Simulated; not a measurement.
# Cs2Y2Cd2Br6, r2SCAN: a self-consistent calculation at fixed positions

Program: an electronic-structure code (development build), plane waves with its own PAW datasets. The cell is a known structure type with other elements put in, at an estimated volume. It was generated, and needn't be a real material.

## Input

Lengths are in Å, energies in eV and positions fractional. Keys for the starting density, mixing and convergence are left out.

```yaml
crystal:
  lattice:
    - [4.401801, 0.0, 0.0]
    - [2.200901, -8.214044, 0.0]
    - [0.0, 0.0, -11.4899]
  atoms:
    - { symbol: Cs, position: [0.74239, 0.51522, 0.75] }
    - { symbol: Cs, position: [0.25761, 0.48478, 0.25] }
    - { symbol: "Y", position: [0.0, 0.0, 0.0] }
    - { symbol: "Y", position: [0.0, 0.0, 0.5] }
    - { symbol: Cd, position: [0.45766, 0.08468, 0.75] }
    - { symbol: Cd, position: [0.54234, 0.91532, 0.25] }
    - { symbol: Br, position: [0.37962, 0.24076, 0.95493] }
    - { symbol: Br, position: [0.62038, 0.75924, 0.45493] }
    - { symbol: Br, position: [0.62038, 0.75924, 0.04507] }
    - { symbol: Br, position: [0.37962, 0.24076, 0.54507] }
    - { symbol: Br, position: [0.05921, 0.88158, 0.75] }
    - { symbol: Br, position: [0.94079, 0.11842, 0.25] }
kpoints:
  mp_grid: { grid: [4, 3, 2], shift: [0.5, 0.5, 0.0] }
magnetization:
  spin_polarized: false
scf:
  occupations: { method: fermi_dirac }
  lower_state_search: "off"
hamiltonian:
  pseudopotentials: { kind: paw }
  xc: r2scan
basis:
  ecutwfc: 500
```

## Result

- Free energy: -52395.8621 eV per cell, -4366.3218 eV per atom (its zero depends on the PAW datasets)
- Energy extrapolated to zero smearing: -52395.6523 eV per cell
- Valence electrons: 122
- k-points at the start of the run: 12
- Spin: not polarised

Electrons near each atom are the smooth valence density's integral over a sphere (radii in Å: Cs 1.40, Y 1.40, Cd 1.40, Br 1.40). The spheres may overlap, only waves up to 11 Å⁻¹ are summed, and the values aren't ionic charges.

| Atom | Electrons |
|---|---|
| Cs 1 | 6.67 |
| Cs 2 | 6.67 |
| Y 3 | 8.77 |
| Y 4 | 8.77 |
| Cd 5 | 18.86 |
| Cd 6 | 18.86 |
| Br 7 | 6.16 |
| Br 8 | 6.16 |
| Br 9 | 6.16 |
| Br 10 | 6.16 |
| Br 11 | 6.18 |
| Br 12 | 6.18 |

Long-wave Fourier components of the smooth valence density, as its integral over the cell times exp(-iG·r), in electrons:

| h k l | d, Å | Re | Im |
|---|---|---|---|
| 0 1 0 | 8.214 | 47.4 | 0.00 |
| 0 1 1 | 6.682 | 15.8 | 0.00 |
| 0 1 -1 | 6.682 | -15.8 | 0.00 |
| 0 0 2 | 5.745 | -23.5 | 0.00 |
| 0 1 2 | 4.708 | -9.15 | 0.00 |
| 0 1 -2 | 4.708 | -9.15 | 0.00 |
| 1 0 0 | 4.252 | -22.3 | 0.00 |
| 1 1 0 | 4.252 | -22.3 | 0.00 |
| 0 2 0 | 4.107 | 21.7 | 0.00 |
| 1 0 1 | 3.988 | 5.32 | 0.00 |
| 1 0 -1 | 3.988 | -5.32 | 0.00 |
| 1 1 1 | 3.988 | -5.32 | 0.00 |
| 1 1 -1 | 3.988 | 5.32 | 0.00 |
| 0 2 1 | 3.867 | 21.2 | 0.00 |

This state isn't known to be the ground state.
